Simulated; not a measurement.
# F11NaZr2Ag, PBE: a self-consistent calculation at fixed positions

Program: an electronic-structure code (development build), plane waves with its own PAW datasets. The cell matches entry 1509316 of the Crystallography Open Database, at 1.009 times its volume per atom.

## Input

Lengths are in Å, energies in eV and positions fractional. Keys for the starting density, mixing and convergence are left out.

```yaml
crystal:
  lattice:
    - [7.832688, 0.0, 0.0]
    - [-0.659113, 5.679175, 0.0]
    - [-2.151517, -1.889705, 5.100866]
  atoms:
    - { symbol: F, position: [0.3462, 0.7313, 0.6012] }
    - { symbol: F, position: [0.6538, 0.2687, 0.3988] }
    - { symbol: F, position: [0.0108, 0.3366, 0.3448] }
    - { symbol: F, position: [0.9892, 0.6634, 0.6552] }
    - { symbol: Na, position: [0.0, 0.0, 0.0] }
    - { symbol: F, position: [0.5, 0.5, 0.0] }
    - { symbol: F, position: [0.3136, 0.222, 0.519] }
    - { symbol: F, position: [0.6864, 0.778, 0.481] }
    - { symbol: Zr, position: [0.2311, 0.5042, 0.7359] }
    - { symbol: Zr, position: [0.7689, 0.4958, 0.2641] }
    - { symbol: F, position: [0.1106, 0.2627, 0.8416] }
    - { symbol: F, position: [0.8894, 0.7373, 0.1584] }
    - { symbol: F, position: [0.7144, 0.204, 0.9431] }
    - { symbol: F, position: [0.2856, 0.796, 0.0569] }
    - { symbol: Ag, position: [0.5, 0.0, 0.5] }
kpoints:
  mp_grid: { grid: [3, 4, 4], shift: [0.5, 0.5, 0.0] }
magnetization:
  spin_polarized: false
scf:
  occupations: { method: fermi_dirac, width: 0.1226 }
  lower_state_search: "off"
hamiltonian:
  pseudopotentials: { kind: paw }
  xc: pbe
basis:
  ecutwfc: 420
```

## Result

- Free energy: -26352.4209 eV per cell, -1756.8281 eV per atom (its zero depends on the PAW datasets)
- Energy extrapolated to zero smearing: -26352.3244 eV per cell
- Valence electrons: 129
- k-points at the start of the run: 24
- Spin: not polarised

Electrons near each atom are the smooth valence density's integral over a sphere (radii in Å: F 0.96, Na 1.40, Zr 1.40, Ag 1.40). The spheres may overlap, only waves up to 11 Å⁻¹ are summed, and the values aren't ionic charges.

| Atom | Electrons |
|---|---|
| F 1 | 6.74 |
| F 2 | 6.74 |
| F 3 | 6.76 |
| F 4 | 6.76 |
| Na 5 | 8.33 |
| F 6 | 6.76 |
| F 7 | 6.73 |
| F 8 | 6.73 |
| Zr 9 | 10.47 |
| Zr 10 | 10.47 |
| F 11 | 6.74 |
| F 12 | 6.74 |
| F 13 | 6.73 |
| F 14 | 6.73 |
| Ag 15 | 17.93 |

Long-wave Fourier components of the smooth valence density, as the integral over the cell of the density times exp(-iG·r), in electrons:

| h k l | d, Å | Re | Im |
|---|---|---|---|
| 1 0 0 | 7.064 | -5.44 | 0.00 |
| 1 0 -1 | 5.329 | -3.45 | 0.00 |
| 0 1 0 | 5.325 | -3.57 | 0.00 |
| 0 0 1 | 5.101 | -14.6 | 0.00 |
| 1 -1 0 | 4.860 | -14.3 | 0.00 |
| 0 1 -1 | 4.559 | -6.75 | 0.00 |
| 1 1 -1 | 4.158 | 56.4 | 0.00 |
| 1 1 0 | 3.828 | -8.35 | 0.00 |
| 2 0 -1 | 3.725 | -9.81 | 0.00 |
| 1 -1 1 | 3.570 | 3.00 | 0.00 |
| 2 0 0 | 3.532 | 4.39 | 0.00 |
| 1 0 1 | 3.498 | 42.5 | 0.00 |
| 1 -1 -1 | 3.469 | 36.4 | 0.00 |
| 2 -1 0 | 3.343 | 37.1 | 0.00 |

This state isn't known to be the ground state.
